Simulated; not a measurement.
# O4Re2Rb2, LDA with spin-orbit coupling: a self-consistent calculation at fixed positions

Program: an electronic-structure code (development build), plane waves with its own PAW datasets. The cell is a known structure type with other elements put in, at an estimated volume. It was generated, and needn't be a real material.

## Input

Lengths are in Å, energies in eV and positions fractional. Keys for the starting density, mixing and convergence are left out.

```yaml
crystal:
  lattice:
    - [0.0, 4.018978, 4.018978]
    - [4.018978, 0.0, 4.018978]
    - [4.018978, 4.018978, 0.0]
  atoms:
    - { symbol: O, position: [0.125, 0.125, 0.125] }
    - { symbol: O, position: [0.625, 0.125, 0.125] }
    - { symbol: O, position: [0.125, 0.125, 0.625] }
    - { symbol: O, position: [0.125, 0.625, 0.125] }
    - { symbol: Re, position: [0.0, 0.0, 0.0], spin: 2, spin_axis: [0.70711, 0.70711, 0.0] }
    - { symbol: Re, position: [0.25, 0.25, 0.25], spin: 2, spin_axis: [0.70711, 0.70711, 0.0] }
    - { symbol: Rb, position: [0.5, 0.5, 0.5] }
    - { symbol: Rb, position: [0.75, 0.75, 0.75] }
kpoints:
  mp_grid: { grid: [4, 4, 4], shift: [0.0, 0.0, 0.0] }
magnetization:
  noncollinear: true
  spin_orbit: true
scf:
  occupations: { method: fermi_dirac }
hamiltonian:
  pseudopotentials: { kind: paw_fr }
  xc: lda
basis:
  ecutwfc: 420
```

## Result

- Free energy: -29822.2680 eV per cell, -3727.7835 eV per atom (its zero depends on the PAW datasets)
- Energy extrapolated to zero smearing: -29822.2217 eV per cell
- Valence electrons: 72
- k-points at the start of the run: 18
- Spin: spinor wavefunctions, with every site's spin moment under 0.01 μB

Electrons near each atom are the smooth valence density's integral over a sphere (radii in Å: O 0.95, Re 1.40, Rb 1.40). The spheres may overlap, only waves up to 11 Å⁻¹ are summed, and the values aren't ionic charges.

| Atom | Electrons |
|---|---|
| O 1 | 6.05 |
| O 2 | 6.05 |
| O 3 | 6.05 |
| O 4 | 6.05 |
| Re 5 | 16.08 |
| Re 6 | 16.08 |
| Rb 7 | 7.51 |
| Rb 8 | 7.51 |

Long-wave Fourier components of the smooth valence density, as its integral over the cell times exp(-iG·r), in electrons:

| h k l | d, Å | Re | Im |
|---|---|---|---|
| 0 0 1 | 4.641 | 12.7 | -12.7 |
| 0 1 0 | 4.641 | 12.7 | -12.7 |
| 1 0 0 | 4.641 | 12.7 | -12.7 |
| 1 1 1 | 4.641 | 12.7 | 12.7 |
| 0 1 -1 | 2.842 | 23.1 | 0.00 |
| 1 0 -1 | 2.842 | 23.1 | 0.00 |
| 1 1 2 | 2.842 | 23.1 | 0.00 |
| 1 2 1 | 2.842 | 23.1 | 0.00 |
| 1 -1 0 | 2.842 | 23.1 | 0.00 |
| 2 1 1 | 2.842 | 23.1 | 0.00 |
| 0 1 2 | 2.424 | -1.90 | -1.90 |
| 0 2 1 | 2.424 | -1.90 | -1.90 |
| 1 0 2 | 2.424 | -1.90 | -1.90 |
| 1 1 -1 | 2.424 | -1.90 | 1.90 |

This state isn't known to be the ground state.
